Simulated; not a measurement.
# P8Ba6, r2SCAN: a self-consistent calculation at fixed positions

Program: an electronic-structure code (development build), plane waves with its own PAW datasets. The cell is a slab in vacuum. It was generated, and needn't be a real material.

## Input

Lengths are in Å, energies in eV and positions fractional. Keys for the starting density, mixing and convergence are left out.

```yaml
crystal:
  lattice:
    - [7.784097, 0.0, 0.0]
    - [2.081348, -9.183188, 0.0]
    - [0.0, 0.0, 14.695285]
  atoms:
    - { symbol: P, position: [0.440712, 0.919283, 0.196003] }
    - { symbol: P, position: [0.864042, 0.278025, 0.260803] }
    - { symbol: P, position: [0.236323, 0.358647, 0.045871] }
    - { symbol: P, position: [0.962007, 0.753641, 0.245292] }
    - { symbol: P, position: [0.098653, 0.124852, 0.35247] }
    - { symbol: P, position: [0.351188, 0.10504, 0.293811] }
    - { symbol: P, position: [0.664645, 0.501662, 0.009679] }
    - { symbol: P, position: [0.385035, 0.523836, 0.073001] }
    - { symbol: Ba, position: [0.592725, 0.20447, 0.104796] }
    - { symbol: Ba, position: [0.743227, 0.965896, 0.362981] }
    - { symbol: Ba, position: [0.008766, 0.666055, 0.020076] }
    - { symbol: Ba, position: [0.163871, 0.432968, 0.256952] }
    - { symbol: Ba, position: [0.086703, 0.068663, 0.141092] }
    - { symbol: Ba, position: [0.648897, 0.596906, 0.23612] }
kpoints:
  mp_grid: { grid: [3, 2, 1], shift: [0.5, 0.5, 0.0] }
magnetization:
  spin_polarized: false
scf:
  occupations: { method: methfessel_paxton, width: 0.0536 }
  lower_state_search: "off"
hamiltonian:
  pseudopotentials: { kind: paw }
  xc: r2scan
basis:
  ecutwfc: 500
```

## Result

- Free energy: -41867.9368 eV per cell, -2990.5669 eV per atom (its zero depends on the PAW datasets)
- Energy extrapolated to zero smearing: -41867.9348 eV per cell
- Valence electrons: 100
- k-points at the start of the run: 3
- Spin: not polarised

Electrons near each atom are the smooth valence density's integral over a sphere (radii in Å: P 1.39, Ba 1.40). The spheres may overlap, only waves up to 11 Å⁻¹ are summed, and the values aren't ionic charges.

| Atom | Electrons |
|---|---|
| P 1 | 4.48 |
| P 2 | 4.46 |
| P 3 | 4.59 |
| P 4 | 4.36 |
| P 5 | 4.55 |
| P 6 | 4.76 |
| P 7 | 4.26 |
| P 8 | 4.63 |
| Ba 9 | 7.39 |
| Ba 10 | 7.37 |
| Ba 11 | 7.36 |
| Ba 12 | 7.42 |
| Ba 13 | 7.44 |
| Ba 14 | 7.38 |

Long-wave Fourier components of the smooth valence density, as the integral over the cell of the density times exp(-iG·r), in electrons:

| h k l | d, Å | Re | Im |
|---|---|---|---|
| 0 0 1 | 14.695 | 28.2 | -67.1 |
| 0 1 0 | 9.183 | -2.70 | -8.00 |
| 0 1 1 | 7.788 | -23.1 | -5.43 |
| 0 1 -1 | 7.788 | -8.50 | 3.78 |
| 1 0 0 | 7.592 | 6.24 | 0.56 |
| 0 0 2 | 7.348 | -15.9 | -12.9 |
| 1 0 1 | 6.745 | -1.21 | -8.70 |
| 1 0 -1 | 6.745 | -1.76 | -1.03 |
| 1 1 0 | 6.613 | -7.28 | 4.81 |
| 1 1 1 | 6.030 | 1.56 | 11.6 |
| 1 1 -1 | 6.030 | 5.64 | -1.43 |
| 0 1 2 | 5.737 | -10.8 | 8.92 |
| 0 1 -2 | 5.737 | -3.76 | -4.67 |
| 1 -1 0 | 5.304 | 9.06 | -1.94 |

This state isn't known to be the ground state.
